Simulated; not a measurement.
# TiS2Na, a composed functional: a self-consistent calculation at fixed positions

Program: an electronic-structure code (development build), plane waves with its own PAW datasets. The cell is a known structure type with other elements put in, at an estimated volume. It was generated, and needn't be a real material.

## Input

Lengths are in Å, energies in eV and positions fractional. Keys for the starting density, mixing and convergence are left out.

```yaml
crystal:
  lattice:
    - [1.66931758, 2.89134239, 0.0]
    - [-1.66931758, 2.89134239, 0.0]
    - [0.0, -1.92755795, 6.99124776]
  atoms:
    - { symbol: Ti, position: [0.0, 0.0, 0.0], spin: 1.0 }
    - { symbol: S, position: [0.61, 0.61, 0.83], spin: 0.0 }
    - { symbol: Na, position: [0.83, 0.83, 0.49], spin: 0.0 }
    - { symbol: S, position: [0.4, 0.4, 0.2], spin: 0.0 }
kpoints:
  mp_grid: { grid: [6, 6, 3], shift: [0, 0, 0] }
magnetization:
  spin_polarized: true
scf:
  occupations: { method: gaussian, width: 0.0608 }
hamiltonian:
  pseudopotentials: { kind: paw }
  xc:
    exchange: pbe
    correlation: pbe
    exx: { coeff: 0.383, omega: 0.217 }
basis:
  ecutwfc: 420
```

## Result

- Free energy: -5796.4913 eV per cell, -1449.1228 eV per atom (its zero depends on the PAW datasets)
- Energy extrapolated to zero smearing: -5796.4913 eV per cell
- Valence electrons: 33
- k-points at the start of the run: 34
- Spin: collinear
- Total spin moment of the cell: about 1.0 μB

Electrons near each atom are the smooth valence density's integral over a sphere (radii in Å: Ti 1.40, S 1.32, Na 1.40). The spheres may overlap, only waves up to 11 Å⁻¹ are summed, and the values aren't ionic charges. The spin moments are the program's own, from other spheres that don't overlap.

| Atom | Electrons | Spin moment, μB |
|---|---|---|
| Ti 1 | 11.54 | 0.68 |
| S 2 | 5.76 | 0.00 |
| Na 3 | 8.28 | 0.01 |
| S 4 | 5.64 | -0.01 |

Long-wave Fourier components of the smooth valence density, as its integral over the cell times exp(-iG·r), in electrons:

| h k l | d, Å | Re | Im |
|---|---|---|---|
| 0 0 1 | 6.991 | 6.60 | -0.94 |
| 0 0 2 | 3.496 | 10.4 | 1.78 |
| 0 1 0 | 2.864 | 6.22 | 5.89 |
| 1 0 0 | 2.864 | 6.22 | 5.89 |
| 1 1 -1 | 2.864 | 6.22 | -5.89 |
| 0 1 -1 | 2.787 | 4.62 | -5.40 |
| 1 1 0 | 2.787 | 4.62 | 5.40 |
| 1 0 -1 | 2.787 | 4.62 | -5.40 |
| 0 1 1 | 2.532 | 0.37 | -5.19 |
| 1 1 -2 | 2.532 | 0.37 | 5.19 |
| 1 0 1 | 2.532 | 0.37 | -5.19 |
| 1 1 1 | 2.381 | 12.4 | -5.36 |
| 0 1 -2 | 2.381 | 12.4 | 5.36 |
| 1 0 -2 | 2.381 | 12.4 | 5.36 |

This state isn't known to be the ground state.
